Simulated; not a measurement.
# Y2Cu6P5, PBE: a self-consistent calculation at fixed positions

Program: an electronic-structure code (development build), plane waves with its own PAW datasets. The cell is a crystal's, with a point defect. It was generated, and needn't be a real material.

## Input

Lengths are in Å, energies in eV and positions fractional. Keys for the starting density, mixing and convergence are left out.

```yaml
crystal:
  lattice:
    - [-0.07124, 4.039143, 0.01371]
    - [4.120796, -0.07124, 0.064644]
    - [1.831217, 1.9429, -11.797106]
  atoms:
    - { symbol: "Y", position: [0.287995, 0.3758, 0.309924] }
    - { symbol: "Y", position: [0.626332, 0.674786, 0.725349] }
    - { symbol: Cu, position: [0.033404, 0.578129, 0.888381] }
    - { symbol: Cu, position: [0.563419, 0.038728, 0.892009] }
    - { symbol: Cu, position: [0.955748, 0.494213, 0.086855] }
    - { symbol: Cu, position: [0.430501, 0.949816, 0.071045] }
    - { symbol: Cu, position: [0.784538, 0.287587, 0.506442] }
    - { symbol: P, position: [0.182341, 0.753804, 0.506007] }
    - { symbol: P, position: [0.506712, 0.471879, 0.019229] }
    - { symbol: P, position: [0.12564, 0.102794, 0.783958] }
    - { symbol: P, position: [0.921757, 0.917291, 0.192987] }
    - { symbol: Cu, position: [0.162586, 0.172956, 0.588674] }
    - { symbol: P, position: [0.793526, 0.785308, 0.395801] }
kpoints:
  mp_grid: { grid: [5, 5, 2], shift: [0.5, 0.0, 0.0] }
magnetization:
  spin_polarized: false
scf:
  occupations: { method: fermi_dirac }
  lower_state_search: "off"
hamiltonian:
  pseudopotentials: { kind: paw }
  xc: pbe
basis:
  ecutwfc: 420
```

## Result

- Free energy: -51229.0681 eV per cell, -3940.6975 eV per atom (its zero depends on the PAW datasets)
- Energy extrapolated to zero smearing: -51229.0134 eV per cell
- Valence electrons: 161
- k-points at the start of the run: 26
- Spin: not polarised

Electrons near each atom are the smooth valence density's integral over a sphere (radii in Å: Y 1.40, Cu 1.40, P 1.39). The spheres may overlap, only waves up to 11 Å⁻¹ are summed, and the values aren't ionic charges.

| Atom | Electrons |
|---|---|
| Y 1 | 8.83 |
| Y 2 | 8.94 |
| Cu 3 | 18.83 |
| Cu 4 | 19.01 |
| Cu 5 | 19.17 |
| Cu 6 | 19.31 |
| Cu 7 | 19.21 |
| P 8 | 4.98 |
| P 9 | 5.33 |
| P 10 | 4.81 |
| P 11 | 4.71 |
| Cu 12 | 19.43 |
| P 13 | 4.88 |

Long-wave Fourier components of the smooth valence density, as its integral over the cell times exp(-iG·r), in electrons:

| h k l | d, Å | Re | Im |
|---|---|---|---|
| 0 0 1 | 11.832 | 20.5 | 14.2 |
| 0 0 2 | 5.916 | 38.5 | -7.12 |
| 0 1 0 | 4.079 | -1.02 | -15.9 |
| 0 1 1 | 4.034 | 0.57 | 37.9 |
| 1 0 0 | 3.985 | 10.9 | 0.41 |
| 1 0 1 | 3.975 | -13.9 | -1.98 |
| 0 0 3 | 3.944 | -21.1 | 7.16 |
| 0 1 -1 | 3.699 | -2.46 | 22.5 |
| 1 0 -1 | 3.605 | -9.77 | -2.11 |
| 0 1 2 | 3.603 | -7.15 | -21.6 |
| 1 0 2 | 3.583 | -4.86 | -0.83 |
| 0 1 -2 | 3.157 | 13.1 | -12.5 |
| 1 0 -2 | 3.083 | 15.2 | 14.8 |
| 1 0 3 | 3.060 | -2.71 | -8.64 |

This state isn't known to be the ground state.
